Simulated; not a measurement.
# Hg2Br2Se2, PBE with spin-orbit coupling: a self-consistent calculation at fixed positions

Program: an electronic-structure code (development build), plane waves with its own PAW datasets. The cell is a known structure type with other elements put in, at an estimated volume. It was generated, and needn't be a real material.

## Input

Lengths are in Å, energies in eV and positions fractional. Keys for the starting density, mixing and convergence are left out.

```yaml
crystal:
  lattice:
    - [6.29746, 0.0, 0.0]
    - [0.0, 4.316237, 0.0]
    - [-0.204592, 0.0, 8.812047]
  atoms:
    - { symbol: Hg, position: [0.049, 0.25, 0.202] }
    - { symbol: Hg, position: [0.951, 0.75, 0.798] }
    - { symbol: Br, position: [0.737, 0.25, 0.027] }
    - { symbol: Br, position: [0.263, 0.75, 0.973] }
    - { symbol: Se, position: [0.351, 0.25, 0.364] }
    - { symbol: Se, position: [0.649, 0.75, 0.636] }
kpoints:
  mp_grid: { grid: [3, 4, 2], shift: [0.0, 0.0, 0.0] }
magnetization:
  noncollinear: true
  spin_orbit: true
scf:
  occupations: { method: fermi_dirac }
hamiltonian:
  pseudopotentials: { kind: paw_fr }
  xc: pbe
basis:
  ecutwfc: 420
```

## Result

- Free energy: -44213.0922 eV per cell, -7368.8487 eV per atom (its zero depends on the PAW datasets)
- Energy extrapolated to zero smearing: -44212.9753 eV per cell
- Valence electrons: 86
- k-points at the start of the run: 12
- Spin: spinor wavefunctions, with every site's spin moment under 0.01 μB

Electrons near each atom are the smooth valence density's integral over a sphere (radii in Å: Hg 1.40, Br 1.40, Se 1.40). The spheres may overlap, only waves up to 11 Å⁻¹ are summed, and the values aren't ionic charges.

| Atom | Electrons |
|---|---|
| Hg 1 | 18.64 |
| Hg 2 | 18.64 |
| Br 3 | 6.05 |
| Br 4 | 6.05 |
| Se 5 | 14.81 |
| Se 6 | 14.81 |

Long-wave Fourier components of the smooth valence density, as its integral over the cell times exp(-iG·r), in electrons:

| h k l | d, Å | Re | Im |
|---|---|---|---|
| 0 0 1 | 8.812 | 3.65 | 0.00 |
| 1 0 0 | 6.296 | 15.5 | 0.00 |
| 1 0 -1 | 5.180 | 44.0 | 0.00 |
| 1 0 1 | 5.067 | -5.36 | 0.00 |
| 0 0 2 | 4.406 | -20.8 | 0.00 |
| 0 1 1 | 3.876 | -48.4 | 0.00 |
| 0 1 -1 | 3.876 | 48.4 | 0.00 |
| 1 0 -2 | 3.650 | -37.9 | 0.00 |
| 1 0 2 | 3.571 | -3.80 | 0.00 |
| 1 1 0 | 3.560 | -20.4 | 0.00 |
| 1 -1 0 | 3.560 | 20.4 | 0.00 |
| 1 1 -1 | 3.316 | 30.4 | 0.00 |
| 1 -1 -1 | 3.316 | -30.4 | 0.00 |
| 1 1 1 | 3.286 | 2.16 | 0.00 |

A later search on this cell and these settings reached a state 9.7 meV per atom lower, so the state above isn't the ground state.
